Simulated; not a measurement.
# O12Fe4Ba4, PBE +U: a self-consistent calculation at fixed positions

Program: an electronic-structure code (development build), plane waves with its own PAW datasets. The cell is a known structure type with other elements put in, at an estimated volume. It was generated, and needn't be a real material.

## Input

Lengths are in Å, energies in eV and positions fractional. Keys for the starting density, mixing and convergence are left out.

```yaml
crystal:
  lattice:
    - [0.0, 9.68151409, 0.0]
    - [-2.79481477, 4.84075705, 4.70538838]
    - [2.79481477, 4.84075705, 4.70538838]
  atoms:
    - { symbol: O, position: [0.3241, 0.5277, 0.9723], spin: 0.0 }
    - { symbol: O, position: [0.8241, 0.0277, 0.4723], spin: 0.0 }
    - { symbol: O, position: [0.1018, 0.75, 0.75], spin: 0.0 }
    - { symbol: O, position: [0.6018, 0.25, 0.25], spin: 0.0 }
    - { symbol: O, position: [0.3241, 0.9723, 0.5277], spin: 0.0 }
    - { symbol: O, position: [0.8241, 0.4723, 0.0277], spin: 0.0 }
    - { symbol: Fe, position: [0.37203, 0.62797, 0.62797], spin: 4.0 }
    - { symbol: Fe, position: [0.87203, 0.12797, 0.12797], spin: 4.0 }
    - { symbol: Fe, position: [0.12797, 0.87203, 0.87203], spin: 4.0 }
    - { symbol: Fe, position: [0.62797, 0.37203, 0.37203], spin: 4.0 }
    - { symbol: Ba, position: [0.08335, 0.25005, 0.24995], spin: 0.0 }
    - { symbol: Ba, position: [0.58335, 0.75005, 0.74995], spin: 0.0 }
    - { symbol: Ba, position: [0.16665, 0.49995, 0.50005], spin: 0.0 }
    - { symbol: Ba, position: [0.66665, 0.99995, 5.0e-05], spin: 0.0 }
    - { symbol: O, position: [0.4259, 0.7223, 0.2777], spin: 0.0 }
    - { symbol: O, position: [0.9259, 0.2223, 0.7777], spin: 0.0 }
    - { symbol: O, position: [0.1482, 0.0, 0.0], spin: 0.0 }
    - { symbol: O, position: [0.6482, 0.5, 0.5], spin: 0.0 }
    - { symbol: O, position: [0.4259, 0.2777, 0.7223], spin: 0.0 }
    - { symbol: O, position: [0.9259, 0.7777, 0.2223], spin: 0.0 }
kpoints:
  mp_grid: { grid: [3, 4, 4], shift: [0.5, 0.5, 0.5] }
magnetization:
  spin_polarized: true
scf:
  occupations: { method: fermi_dirac, width: 0.0238 }
hamiltonian:
  pseudopotentials: { kind: paw }
  xc: pbe
  hubbard:
    projectors: all-electron-ortho-atomic
    sites: [{ species: Fe, l: d, u_eff: 4.63 }]
basis:
  ecutwfc: 420
```

## Result

- Free energy: -48525.5896 eV per cell, -2426.2795 eV per atom (its zero depends on the PAW datasets)
- Energy extrapolated to zero smearing: -48525.5896 eV per cell
- Valence electrons: 176
- k-points at the start of the run: 24
- Spin: collinear
- Total spin moment of the cell: about 8.0 μB

Electrons near each atom are the smooth valence density's integral over a sphere (radii in Å: O 0.95, Fe 1.40, Ba 1.40). The spheres may overlap, only waves up to 11 Å⁻¹ are summed, and the values aren't ionic charges. The spin moments are the program's own, from other spheres that don't overlap.

| Atom | Electrons | Spin moment, μB |
|---|---|---|
| O 1 | 5.74 | -0.01 |
| O 2 | 5.74 | -0.01 |
| O 3 | 5.74 | -0.02 |
| O 4 | 5.74 | -0.02 |
| O 5 | 5.74 | -0.01 |
| O 6 | 5.74 | -0.01 |
| Fe 7 | 17.78 | 1.86 |
| Fe 8 | 17.78 | 1.86 |
| Fe 9 | 17.80 | 1.80 |
| Fe 10 | 17.80 | 1.80 |
| Ba 11 | 7.39 | 0.00 |
| Ba 12 | 7.39 | 0.00 |
| Ba 13 | 7.38 | 0.00 |
| Ba 14 | 7.38 | 0.00 |
| O 15 | 5.71 | -0.03 |
| O 16 | 5.71 | -0.03 |
| O 17 | 5.71 | -0.04 |
| O 18 | 5.71 | -0.04 |
| O 19 | 5.71 | -0.03 |
| O 20 | 5.71 | -0.03 |

Long-wave Fourier components of the smooth valence density, as its integral over the cell times exp(-iG·r), in electrons:

| h k l | d, Å | Re | Im |
|---|---|---|---|
| 1 0 1 | 4.841 | 61.6 | -0.01 |
| 1 1 0 | 4.841 | 61.6 | -0.01 |
| 2 1 1 | 4.841 | 61.6 | 0.01 |
| 0 1 1 | 4.705 | -1.96 | 0.03 |
| 1 1 2 | 3.374 | -1.80 | 2.04 |
| 1 2 1 | 3.374 | -1.80 | 2.04 |
| 1 0 -1 | 3.374 | -1.80 | 1.95 |
| 1 -1 0 | 3.374 | -1.80 | 1.95 |
| 2 2 2 | 3.374 | -1.80 | -2.08 |
| 2 0 0 | 3.374 | -1.80 | -2.23 |
| 0 1 -1 | 2.795 | 39.8 | 0.00 |
| 3 1 2 | 2.795 | 39.8 | 0.00 |
| 3 2 1 | 2.795 | 39.8 | 0.00 |
| 2 0 2 | 2.420 | 13.7 | 0.02 |

This state isn't known to be the ground state.
